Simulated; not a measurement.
# Nd4Sb8Cu4, PBE: a self-consistent calculation at fixed positions

Program: an electronic-structure code (development build), plane waves with its own PAW datasets. The cell is disordered. It was generated, and needn't be a real material.

## Input

Lengths are in Å, energies in eV and positions fractional. Keys for the starting density, mixing and convergence are left out.

```yaml
crystal:
  lattice:
    - [8.876659, 0.734631, -0.253373]
    - [0.306477, 5.897008, -0.122797]
    - [-0.906597, 0.131925, 7.757562]
  atoms:
    - { symbol: Nd, position: [0.867799, 0.127639, 0.710015] }
    - { symbol: Nd, position: [0.655752, 0.275961, 0.051742] }
    - { symbol: Nd, position: [0.600744, 0.773118, 0.793277] }
    - { symbol: Nd, position: [0.224019, 0.824978, 0.886245] }
    - { symbol: Sb, position: [0.116977, 0.351237, 0.947466] }
    - { symbol: Sb, position: [0.150709, 0.027267, 0.508327] }
    - { symbol: Sb, position: [0.352998, 0.245802, 0.740076] }
    - { symbol: Sb, position: [0.824033, 0.810427, 0.387298] }
    - { symbol: Sb, position: [0.349118, 0.43059, 0.201561] }
    - { symbol: Sb, position: [0.143234, 0.561003, 0.541205] }
    - { symbol: Sb, position: [0.584292, 0.152033, 0.419136] }
    - { symbol: Sb, position: [0.912942, 0.347361, 0.360594] }
    - { symbol: Cu, position: [0.334407, 0.979956, 0.257433] }
    - { symbol: Cu, position: [0.894702, 0.628981, 0.082548] }
    - { symbol: Cu, position: [0.564902, 0.623884, 0.410199] }
    - { symbol: Cu, position: [0.99144, 0.039081, 0.119164] }
kpoints:
  mp_grid: { grid: [2, 3, 3], shift: [0.0, 0.5, 0.5] }
magnetization:
  spin_polarized: false
scf:
  occupations: { method: fermi_dirac }
  lower_state_search: "off"
hamiltonian:
  pseudopotentials: { kind: paw }
  xc: pbe
basis:
  ecutwfc: 420
```

## Result

- Free energy: -107691.1513 eV per cell, -6730.6970 eV per atom (its zero depends on the PAW datasets)
- Energy extrapolated to zero smearing: -107689.8818 eV per cell
- Valence electrons: 252
- k-points at the start of the run: 10
- Spin: not polarised

Electrons near each atom are the smooth valence density's integral over a sphere (radii in Å: Nd 1.40, Sb 1.40, Cu 1.40). The spheres may overlap, only waves up to 11 Å⁻¹ are summed, and the values aren't ionic charges.

| Atom | Electrons |
|---|---|
| Nd 1 | 11.63 |
| Nd 2 | 11.59 |
| Nd 3 | 11.53 |
| Nd 4 | 11.64 |
| Sb 5 | 13.27 |
| Sb 6 | 13.30 |
| Sb 7 | 13.22 |
| Sb 8 | 13.24 |
| Sb 9 | 13.20 |
| Sb 10 | 13.22 |
| Sb 11 | 13.23 |
| Sb 12 | 13.33 |
| Cu 13 | 18.33 |
| Cu 14 | 18.38 |
| Cu 15 | 18.36 |
| Cu 16 | 18.40 |

Long-wave Fourier components of the smooth valence density, as its integral over the cell times exp(-iG·r), in electrons:

| h k l | d, Å | Re | Im |
|---|---|---|---|
| 1 0 0 | 8.739 | 16.8 | -8.80 |
| 0 0 1 | 7.731 | -7.70 | -38.3 |
| 1 0 -1 | 6.249 | 8.10 | -2.93 |
| 0 1 0 | 5.852 | 9.20 | -9.87 |
| 1 0 1 | 5.420 | 32.6 | -5.16 |
| 1 1 0 | 5.197 | -5.50 | -11.8 |
| 0 1 1 | 4.688 | 0.50 | -5.48 |
| 0 1 -1 | 4.645 | -8.43 | -7.25 |
| 1 -1 0 | 4.586 | 17.7 | -6.71 |
| 1 1 -1 | 4.474 | 9.61 | 7.93 |
| 2 0 0 | 4.370 | 5.58 | 6.85 |
| 1 1 1 | 4.168 | -11.3 | 1.35 |
| 1 -1 -1 | 4.095 | 20.1 | -4.36 |
| 2 0 -1 | 4.060 | -29.6 | 34.1 |

This state isn't known to be the ground state.
